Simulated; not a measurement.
# Au2W2Te2, revPBE with spin-orbit coupling: a self-consistent calculation at fixed positions

Program: an electronic-structure code (development build), plane waves with its own PAW datasets. The cell is a known structure type with other elements put in, at an estimated volume. It was generated, and needn't be a real material.

## Input

Lengths are in Å, energies in eV and positions fractional. Keys for the starting density, mixing and convergence are left out.

```yaml
crystal:
  lattice:
    - [4.383664, 0.0, 0.0]
    - [0.0, 4.383664, 0.0]
    - [0.0, 0.0, 7.115948]
  atoms:
    - { symbol: Au, position: [0.75, 0.25, 0.5] }
    - { symbol: Au, position: [0.25, 0.75, 0.5] }
    - { symbol: W, position: [0.25, 0.25, 0.166] }
    - { symbol: W, position: [0.75, 0.75, 0.834] }
    - { symbol: Te, position: [0.25, 0.25, 0.723] }
    - { symbol: Te, position: [0.75, 0.75, 0.277] }
kpoints:
  mp_grid: { grid: [4, 4, 3], shift: [0.0, 0.0, 0.0] }
magnetization:
  noncollinear: true
  spin_orbit: true
scf:
  occupations: { method: methfessel_paxton, width: 0.0745 }
hamiltonian:
  pseudopotentials: { kind: paw_fr }
  xc: revpbe
basis:
  ecutwfc: 420
```

## Result

- Free energy: -61198.3353 eV per cell, -10199.7226 eV per atom (its zero depends on the PAW datasets)
- Energy extrapolated to zero smearing: -61198.3341 eV per cell
- Valence electrons: 98
- k-points at the start of the run: 12
- Spin: spinor wavefunctions, with every site's spin moment under 0.01 μB

Electrons near each atom are the smooth valence density's integral over a sphere (radii in Å: Au 1.40, W 1.40, Te 1.40). The spheres may overlap, only waves up to 11 Å⁻¹ are summed, and the values aren't ionic charges.

| Atom | Electrons |
|---|---|
| Au 1 | 18.02 |
| Au 2 | 18.02 |
| W 3 | 11.88 |
| W 4 | 11.88 |
| Te 5 | 14.15 |
| Te 6 | 14.15 |

Long-wave Fourier components of the smooth valence density, as its integral over the cell times exp(-iG·r), in electrons:

| h k l | d, Å | Re | Im |
|---|---|---|---|
| 0 0 1 | 7.116 | -26.9 | 0.00 |
| 0 1 1 | 3.732 | 6.17 | 0.00 |
| 0 1 -1 | 3.732 | -6.17 | 0.00 |
| 1 0 1 | 3.732 | 6.17 | 0.00 |
| 1 0 -1 | 3.732 | -6.17 | 0.00 |
| 0 0 2 | 3.558 | -1.86 | 0.00 |
| 1 1 0 | 3.100 | -10.1 | 0.00 |
| 1 -1 0 | 3.100 | 10.1 | 0.00 |
| 1 1 1 | 2.842 | -26.0 | 0.00 |
| 1 1 -1 | 2.842 | -26.0 | 0.00 |
| 1 -1 1 | 2.842 | 26.0 | 0.00 |
| 1 -1 -1 | 2.842 | 26.0 | 0.00 |
| 0 1 2 | 2.763 | -17.1 | 0.00 |
| 0 1 -2 | 2.763 | 17.1 | 0.00 |

A later search on this cell and these settings reached a state 80 meV per atom lower, so the state above isn't the ground state.
